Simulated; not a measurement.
# Pb2Br2F2, a composed functional: a self-consistent calculation at fixed positions

Program: an electronic-structure code (development build), plane waves with its own PAW datasets. The cell matches entry 1010469 of the Crystallography Open Database, at 1.049 times its volume per atom.

## Input

Lengths are in Å, energies in eV and positions fractional. Keys for the starting density, mixing and convergence are left out.

```yaml
crystal:
  lattice:
    - [4.24684341, 0.0, 0.0]
    - [0.0, 4.24684341, 0.0]
    - [0.0, 0.0, 7.71137357]
  atoms:
    - { symbol: Pb, position: [0.0, 0.5, 0.195] }
    - { symbol: Pb, position: [0.5, 0.0, 0.805] }
    - { symbol: Br, position: [0.0, 0.5, 0.65] }
    - { symbol: Br, position: [0.5, 0.0, 0.35] }
    - { symbol: F, position: [0.5, 0.5, 0.0] }
    - { symbol: F, position: [0.0, 0.0, 0.0] }
kpoints:
  mp_grid: { grid: [4, 4, 3], shift: [0.5, 0.5, 0.5] }
magnetization:
  spin_polarized: false
scf:
  occupations: { method: fermi_dirac }
  lower_state_search: "off"
hamiltonian:
  pseudopotentials: { kind: paw }
  xc:
    exchange: { pbe: { weight: 1.0, kappa: 0.592, mu: 0.2109 } }
    correlation: pbesol
basis:
  ecutwfc: 420
```

## Result

- Free energy: -30980.2479 eV per cell, -5163.3747 eV per atom (its zero depends on the PAW datasets)
- Energy extrapolated to zero smearing: -30980.2479 eV per cell
- Valence electrons: 56
- k-points at the start of the run: 6
- Spin: not polarised

Electrons near each atom are the smooth valence density's integral over a sphere (radii in Å: Pb 1.40, Br 1.40, F 0.96). The spheres may overlap, only waves up to 11 Å⁻¹ are summed, and the values aren't ionic charges.

| Atom | Electrons |
|---|---|
| Pb 1 | 11.71 |
| Pb 2 | 11.71 |
| Br 3 | 6.05 |
| Br 4 | 6.05 |
| F 5 | 6.65 |
| F 6 | 6.65 |

Long-wave Fourier components of the smooth valence density, as its integral over the cell times exp(-iG·r), in electrons:

| h k l | d, Å | Re | Im |
|---|---|---|---|
| 0 0 1 | 7.711 | 14.7 | 0.00 |
| 0 0 2 | 3.856 | -4.50 | 0.00 |
| 0 1 1 | 3.720 | 0.00 | 10.3 |
| 0 1 -1 | 3.720 | 0.00 | -10.3 |
| 1 0 1 | 3.720 | 0.00 | -10.3 |
| 1 0 -1 | 3.720 | 0.00 | 10.3 |
| 1 1 0 | 3.003 | -9.60 | 0.00 |
| 1 -1 0 | 3.003 | -9.60 | 0.00 |
| 0 1 2 | 2.855 | 0.00 | 13.9 |
| 0 1 -2 | 2.855 | 0.00 | -13.9 |
| 1 0 2 | 2.855 | 0.00 | -13.9 |
| 1 0 -2 | 2.855 | 0.00 | 13.9 |
| 1 1 1 | 2.798 | 8.82 | 0.00 |
| 1 1 -1 | 2.798 | 8.82 | 0.00 |

This state isn't known to be the ground state.
